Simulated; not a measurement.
# NaOZr2F11, PBE: a self-consistent calculation at fixed positions

Program: an electronic-structure code (development build), plane waves with its own PAW datasets. The cell is a known structure type with other elements put in, at an estimated volume. It was generated, and needn't be a real material.

## Input

Lengths are in Å, energies in eV and positions fractional. Keys for the starting density, mixing and convergence are left out.

```yaml
crystal:
  lattice:
    - [4.452918, 3.303301, 0.0]
    - [4.452918, -3.303301, 0.0]
    - [3.361472, 0.0, -6.837433]
  atoms:
    - { symbol: Na, position: [0.0, 0.0, 0.0] }
    - { symbol: O, position: [0.0, 0.0, 0.5] }
    - { symbol: Zr, position: [0.50534, 0.50534, 0.76385] }
    - { symbol: Zr, position: [0.49466, 0.49466, 0.23615] }
    - { symbol: F, position: [0.5, 0.5, 0.5] }
    - { symbol: F, position: [0.3293, 0.6707, 0.0] }
    - { symbol: F, position: [0.6707, 0.3293, 0.0] }
    - { symbol: F, position: [0.2472, 0.2472, 0.3502] }
    - { symbol: F, position: [0.7528, 0.7528, 0.6498] }
    - { symbol: F, position: [0.267, 0.267, 0.8911] }
    - { symbol: F, position: [0.733, 0.733, 0.1089] }
    - { symbol: F, position: [0.222, 0.8098, 0.6862] }
    - { symbol: F, position: [0.1902, 0.778, 0.3138] }
    - { symbol: F, position: [0.778, 0.1902, 0.3138] }
    - { symbol: F, position: [0.8098, 0.222, 0.6862] }
kpoints:
  mp_grid: { grid: [4, 4, 3], shift: [0.0, 0.0, 0.5] }
magnetization:
  spin_polarized: false
scf:
  occupations: { method: fermi_dirac }
  lower_state_search: "off"
hamiltonian:
  pseudopotentials: { kind: paw }
  xc: pbe
basis:
  ecutwfc: 420
```

## Result

- Free energy: -19318.9502 eV per cell, -1287.9300 eV per atom (its zero depends on the PAW datasets)
- Energy extrapolated to zero smearing: -19318.7939 eV per cell
- Valence electrons: 116
- k-points at the start of the run: 17
- Spin: not polarised

Electrons near each atom are the smooth valence density's integral over a sphere (radii in Å: Na 1.40, O 0.95, Zr 1.40, F 0.96). The spheres may overlap, only waves up to 11 Å⁻¹ are summed, and the values aren't ionic charges.

| Atom | Electrons |
|---|---|
| Na 1 | 8.50 |
| O 2 | 4.96 |
| Zr 3 | 10.71 |
| Zr 4 | 10.71 |
| F 5 | 6.81 |
| F 6 | 6.79 |
| F 7 | 6.79 |
| F 8 | 6.66 |
| F 9 | 6.66 |
| F 10 | 6.76 |
| F 11 | 6.76 |
| F 12 | 6.65 |
| F 13 | 6.65 |
| F 14 | 6.65 |
| F 15 | 6.65 |

Long-wave Fourier components of the smooth valence density, as its integral over the cell times exp(-iG·r), in electrons:

| h k l | d, Å | Re | Im |
|---|---|---|---|
| 0 0 1 | 6.837 | 3.23 | 0.00 |
| 0 1 0 | 5.092 | -11.3 | 0.00 |
| 1 0 0 | 5.092 | -11.3 | 0.00 |
| 0 1 1 | 4.778 | -4.58 | 0.00 |
| 1 0 1 | 4.778 | -4.58 | 0.00 |
| 1 1 1 | 4.397 | 2.12 | 0.00 |
| 1 1 0 | 3.996 | 45.0 | 0.00 |
| 1 1 2 | 3.459 | -4.01 | 0.00 |
| 0 0 2 | 3.419 | -1.51 | 0.00 |
| 1 -1 0 | 3.303 | 26.9 | 0.00 |
| 0 1 2 | 3.300 | 29.4 | 0.00 |
| 1 0 2 | 3.300 | 29.4 | 0.00 |
| 1 -1 1 | 2.974 | 1.62 | 0.00 |
| 1 -1 -1 | 2.974 | 1.62 | 0.00 |

This state isn't known to be the ground state.
